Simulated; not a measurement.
# BaYCd2Ag5, r2SCAN with spin-orbit coupling: a self-consistent calculation at fixed positions

Program: an electronic-structure code (development build), plane waves with its own PAW datasets. The cell is a known structure type with other elements put in, at an estimated volume. It was generated, and needn't be a real material.

## Input

Lengths are in Å, energies in eV and positions fractional. Keys for the starting density, mixing and convergence are left out.

```yaml
crystal:
  lattice:
    - [4.687971, 0.0, 0.0]
    - [0.0, 4.687971, 0.0]
    - [0.0, 0.0, 9.036179]
  atoms:
    - { symbol: Ba, position: [0.0, 0.0, 0.0] }
    - { symbol: "Y", position: [0.0, 0.0, 0.5] }
    - { symbol: Cd, position: [0.5, 0.5, 0.2593] }
    - { symbol: Cd, position: [0.5, 0.5, 0.7407] }
    - { symbol: Ag, position: [0.5, 0.5, 0.0] }
    - { symbol: Ag, position: [0.0, 0.5, 0.3122] }
    - { symbol: Ag, position: [0.5, 0.0, 0.3122] }
    - { symbol: Ag, position: [0.0, 0.5, 0.6878] }
    - { symbol: Ag, position: [0.5, 0.0, 0.6878] }
kpoints:
  mp_grid: { grid: [4, 4, 2], shift: [0.5, 0.5, 0.0] }
magnetization:
  noncollinear: true
  spin_orbit: true
scf:
  occupations: { method: fermi_dirac }
hamiltonian:
  pseudopotentials: { kind: paw_fr }
  xc: r2scan
basis:
  ecutwfc: 500
```

## Result

- Free energy: -64303.4941 eV per cell, -7144.8327 eV per atom (its zero depends on the PAW datasets)
- Energy extrapolated to zero smearing: -64303.4321 eV per cell
- Valence electrons: 156
- k-points at the start of the run: 6
- Spin: spinor wavefunctions, with every site's spin moment under 0.01 μB

Electrons near each atom are the smooth valence density's integral over a sphere (radii in Å: Ba 1.40, Y 1.40, Cd 1.40, Ag 1.40). The spheres may overlap, only waves up to 11 Å⁻¹ are summed, and the values aren't ionic charges.

| Atom | Electrons |
|---|---|
| Ba 1 | 7.36 |
| Y 2 | 8.90 |
| Cd 3 | 19.50 |
| Cd 4 | 19.50 |
| Ag 5 | 18.43 |
| Ag 6 | 18.39 |
| Ag 7 | 18.39 |
| Ag 8 | 18.39 |
| Ag 9 | 18.39 |

Long-wave Fourier components of the smooth valence density, as its integral over the cell times exp(-iG·r), in electrons:

| h k l | d, Å | Re | Im |
|---|---|---|---|
| 0 0 1 | 9.036 | -13.0 | 0.00 |
| 0 1 0 | 4.688 | -35.7 | 0.00 |
| 1 0 0 | 4.688 | -35.7 | 0.00 |
| 0 0 2 | 4.518 | -48.3 | 0.00 |
| 0 1 1 | 4.161 | -15.0 | 0.00 |
| 0 1 -1 | 4.161 | -15.0 | 0.00 |
| 1 0 1 | 4.161 | -15.0 | 0.00 |
| 1 0 -1 | 4.161 | -15.0 | 0.00 |
| 1 1 0 | 3.315 | -2.04 | 0.00 |
| 1 -1 0 | 3.315 | -2.04 | 0.00 |
| 0 1 2 | 3.253 | 24.3 | 0.00 |
| 0 1 -2 | 3.253 | 24.3 | 0.00 |
| 1 0 2 | 3.253 | 24.3 | 0.00 |
| 1 0 -2 | 3.253 | 24.3 | 0.00 |

This state isn't known to be the ground state.
